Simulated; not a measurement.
# ReCaBa2O6, PBE: a self-consistent calculation at fixed positions

Program: an electronic-structure code (development build), plane waves with its own PAW datasets. The cell is a known structure type with other elements put in, at an estimated volume. It was generated, and needn't be a real material.

## Input

Lengths are in Å, energies in eV and positions fractional. Keys for the starting density, mixing and convergence are left out.

```yaml
crystal:
  lattice:
    - [0.0, 4.17860814, 4.17860814]
    - [4.17860814, 0.0, 4.17860814]
    - [4.17860814, 4.17860814, 0.0]
  atoms:
    - { symbol: Re, position: [0.0, 0.0, 0.0], spin: 1.0 }
    - { symbol: Ca, position: [0.5, 0.5, 0.5] }
    - { symbol: Ba, position: [0.25, 0.25, 0.25] }
    - { symbol: Ba, position: [0.75, 0.75, 0.75] }
    - { symbol: O, position: [0.772818116, 0.227181884, 0.227181884] }
    - { symbol: O, position: [0.227181884, 0.772818116, 0.772818116] }
    - { symbol: O, position: [0.227181884, 0.772818116, 0.227181884] }
    - { symbol: O, position: [0.772818116, 0.227181884, 0.772818116] }
    - { symbol: O, position: [0.227181884, 0.227181884, 0.772818116] }
    - { symbol: O, position: [0.772818116, 0.772818116, 0.227181884] }
kpoints:
  mp_grid: { grid: [4, 4, 4], shift: [0.0, 0.0, 0.0] }
magnetization:
  spin_polarized: true
scf:
  occupations: { method: fermi_dirac }
hamiltonian:
  pseudopotentials: { kind: paw }
  xc: pbe
basis:
  ecutwfc: 420
```

## Result

- Free energy: -27999.1292 eV per cell, -2799.9129 eV per atom (its zero depends on the PAW datasets)
- Energy extrapolated to zero smearing: -27999.0620 eV per cell
- Valence electrons: 81
- k-points at the start of the run: 8
- Spin: collinear, with every site's spin moment under 0.01 μB

Electrons near each atom are the smooth valence density's integral over a sphere (radii in Å: Re 1.40, Ca 1.40, Ba 1.40, O 0.95). The spheres may overlap, only waves up to 11 Å⁻¹ are summed, and the values aren't ionic charges.

| Atom | Electrons |
|---|---|
| Re 1 | 14.92 |
| Ca 2 | 8.81 |
| Ba 3 | 7.37 |
| Ba 4 | 7.37 |
| O 5 | 5.74 |
| O 6 | 5.74 |
| O 7 | 5.74 |
| O 8 | 5.74 |
| O 9 | 5.74 |
| O 10 | 5.74 |

Long-wave Fourier components of the smooth valence density, as the integral over the cell of the density times exp(-iG·r), in electrons:

| h k l | d, Å | Re | Im |
|---|---|---|---|
| 0 0 1 | 4.825 | 8.34 | 0.00 |
| 0 1 0 | 4.825 | 8.34 | 0.00 |
| 1 0 0 | 4.825 | 8.34 | 0.00 |
| 1 1 1 | 4.825 | 8.34 | 0.00 |
| 0 1 1 | 4.179 | 17.6 | 0.00 |
| 1 0 1 | 4.179 | 17.6 | 0.00 |
| 1 1 0 | 4.179 | 17.6 | 0.00 |
| 0 1 -1 | 2.955 | 11.9 | 0.00 |
| 1 0 -1 | 2.955 | 11.9 | 0.00 |
| 1 1 2 | 2.955 | 11.9 | 0.00 |
| 1 2 1 | 2.955 | 11.9 | 0.00 |
| 1 -1 0 | 2.955 | 11.9 | 0.00 |
| 2 1 1 | 2.955 | 11.9 | 0.00 |
| 0 1 2 | 2.520 | 0.64 | 0.00 |

This state isn't known to be the ground state.
